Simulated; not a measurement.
# Hg2Tl4Mn2Se8, PBE: a self-consistent calculation at fixed positions

Program: an electronic-structure code (development build), plane waves with its own PAW datasets. The cell is a known structure type with other elements put in, at an estimated volume. It was generated, and needn't be a real material.

## Input

Lengths are in Å, energies in eV and positions fractional. Keys for the starting density, mixing and convergence are left out.

```yaml
crystal:
  lattice:
    - [0.0, 8.276279, 0.0]
    - [7.769636, -4.13814, 0.0]
    - [2.233138, 0.0, -6.480353]
  atoms:
    - { symbol: Hg, position: [0.6229, 0.0, 0.75] }
    - { symbol: Hg, position: [0.3771, 0.0, 0.25] }
    - { symbol: Tl, position: [0.62243, 0.49646, 0.77034] }
    - { symbol: Tl, position: [0.12597, 0.50354, 0.72966] }
    - { symbol: Tl, position: [0.37757, 0.50354, 0.22966] }
    - { symbol: Tl, position: [0.87403, 0.49646, 0.27034] }
    - { symbol: Mn, position: [0.1238, 0.0, 0.75] }
    - { symbol: Mn, position: [0.8762, 0.0, 0.25] }
    - { symbol: Se, position: [0.20439, 0.19976, 0.99685] }
    - { symbol: Se, position: [0.00463, 0.80024, 0.50315] }
    - { symbol: Se, position: [0.79561, 0.80024, 0.00315] }
    - { symbol: Se, position: [0.99537, 0.19976, 0.49685] }
    - { symbol: Se, position: [0.45327, 0.21782, 0.5321] }
    - { symbol: Se, position: [0.23545, 0.78218, 0.9679] }
    - { symbol: Se, position: [0.54673, 0.78218, 0.4679] }
    - { symbol: Se, position: [0.76455, 0.21782, 0.0321] }
kpoints:
  mp_grid: { grid: [3, 3, 3], shift: [0.0, 0.0, 0.0] }
magnetization:
  spin_polarized: false
scf:
  occupations: { method: fermi_dirac }
  lower_state_search: "off"
hamiltonian:
  pseudopotentials: { kind: paw }
  xc: pbe
basis:
  ecutwfc: 420
```

## Result

- Free energy: -124955.6624 eV per cell, -7809.7289 eV per atom (its zero depends on the PAW datasets)
- Energy extrapolated to zero smearing: -124955.3822 eV per cell
- Valence electrons: 250
- k-points at the start of the run: 10
- Spin: not polarised

Electrons near each atom are the smooth valence density's integral over a sphere (radii in Å: Hg 1.40, Tl 1.40, Mn 1.40, Se 1.40). The spheres may overlap, only waves up to 11 Å⁻¹ are summed, and the values aren't ionic charges.

| Atom | Electrons |
|---|---|
| Hg 1 | 18.42 |
| Hg 2 | 18.42 |
| Tl 3 | 11.18 |
| Tl 4 | 11.18 |
| Tl 5 | 11.18 |
| Tl 6 | 11.18 |
| Mn 7 | 14.16 |
| Mn 8 | 14.16 |
| Se 9 | 14.88 |
| Se 10 | 14.88 |
| Se 11 | 14.88 |
| Se 12 | 14.88 |
| Se 13 | 14.88 |
| Se 14 | 14.88 |
| Se 15 | 14.88 |
| Se 16 | 14.88 |

Long-wave Fourier components of the smooth valence density, as its integral over the cell times exp(-iG·r), in electrons:

| h k l | d, Å | Re | Im |
|---|---|---|---|
| 0 1 0 | 7.346 | 49.2 | 0.00 |
| 1 0 0 | 7.211 | 5.65 | 0.00 |
| 1 -1 0 | 7.211 | 5.65 | 0.00 |
| 1 0 1 | 5.256 | 7.74 | 0.00 |
| 1 -1 -1 | 5.256 | -7.74 | 0.00 |
| 1 0 -1 | 4.477 | 1.93 | 0.00 |
| 1 -1 1 | 4.477 | -1.93 | 0.00 |
| 1 1 0 | 4.215 | -3.17 | 0.00 |
| 1 -2 0 | 4.215 | -3.17 | 0.00 |
| 2 -1 0 | 4.138 | -5.44 | 0.00 |
| 1 1 1 | 4.097 | 0.99 | 0.00 |
| 1 -2 -1 | 4.097 | -0.99 | 0.00 |
| 0 2 0 | 3.673 | 0.59 | 0.00 |
| 2 0 0 | 3.605 | 1.60 | 0.00 |

This state isn't known to be the ground state.
